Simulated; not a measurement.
# Ni2Ag2O4, PBE +U: a self-consistent calculation at fixed positions

Program: an electronic-structure code (development build), plane waves with its own PAW datasets. The cell matches entry 1509486 of the Crystallography Open Database, at 1.038 times its volume per atom.

## Input

Lengths are in Å, energies in eV and positions fractional. Keys for the starting density, mixing and convergence are left out.

```yaml
crystal:
  lattice:
    - [0.0, 1.71820294, 12.40084345]
    - [-1.48800076, -0.85909134, 12.40084345]
    - [1.48800076, -0.85909134, 12.40084345]
  atoms:
    - { symbol: Ni, position: [0.25, 0.25, 0.25] }
    - { symbol: Ni, position: [0.75, 0.75, 0.75] }
    - { symbol: Ag, position: [0.0, 0.0, 0.0] }
    - { symbol: Ag, position: [0.5, 0.5, 0.5] }
    - { symbol: O, position: [0.05775, 0.05775, 0.05775] }
    - { symbol: O, position: [0.55775, 0.55775, 0.55775] }
    - { symbol: O, position: [0.44225, 0.44225, 0.44225] }
    - { symbol: O, position: [0.94225, 0.94225, 0.94225] }
kpoints:
  mp_grid: { grid: [7, 7, 7], shift: [0.5, 0.5, 0.5] }
magnetization:
  spin_polarized: true
scf:
  occupations: { method: fermi_dirac }
hamiltonian:
  pseudopotentials: { kind: paw }
  xc: pbe
  hubbard:
    projectors: all-electron-ortho-atomic
    sites: [{ species: Ni, l: d, u_eff: 1.14 }]
basis:
  ecutwfc: 420
```

## Result

- Free energy: -29124.0293 eV per cell, -3640.5037 eV per atom (its zero depends on the PAW datasets)
- Energy extrapolated to zero smearing: -29123.9631 eV per cell
- Valence electrons: 98
- k-points at the start of the run: 172 (the crystal's symmetry wasn't imposed)
- Spin: collinear
- Total spin moment of the cell: about 0.0 μB

Electrons near each atom are the smooth valence density's integral over a sphere (radii in Å: Ni 1.38, Ag 1.40, O 0.95). The spheres may overlap, only waves up to 11 Å⁻¹ are summed, and the values aren't ionic charges. The spin moments are the program's own, from other spheres that don't overlap.

| Atom | Electrons | Spin moment, μB |
|---|---|---|
| Ni 1 | 18.32 | -0.83 |
| Ni 2 | 18.32 | 0.83 |
| Ag 3 | 18.05 | 0.00 |
| Ag 4 | 18.05 | 0.00 |
| O 5 | 5.61 | 0.03 |
| O 6 | 5.61 | -0.03 |
| O 7 | 5.61 | 0.03 |
| O 8 | 5.61 | -0.03 |

Long-wave Fourier components of the smooth valence density, as its integral over the cell times exp(-iG·r), in electrons:

| h k l | d, Å | Re | Im |
|---|---|---|---|
| 2 2 2 | 6.200 | -11.9 | 0.00 |
| 4 4 4 | 3.100 | 46.8 | 0.00 |
| 0 1 1 | 2.553 | 8.98 | 0.00 |
| 1 0 1 | 2.553 | 8.98 | 0.00 |
| 1 1 0 | 2.553 | 8.98 | 0.00 |
| 2 1 1 | 2.484 | 47.6 | 0.00 |
| 1 1 2 | 2.484 | 47.6 | 0.00 |
| 1 2 1 | 2.484 | 47.6 | 0.00 |
| 3 2 3 | 2.254 | 28.9 | 0.00 |
| 3 3 2 | 2.254 | 28.9 | 0.00 |
| 2 3 3 | 2.254 | 28.9 | 0.00 |
| 4 3 3 | 2.119 | -15.1 | 0.00 |
| 3 3 4 | 2.119 | -15.1 | 0.00 |
| 3 4 3 | 2.119 | -15.1 | 0.00 |

This state isn't known to be the ground state.
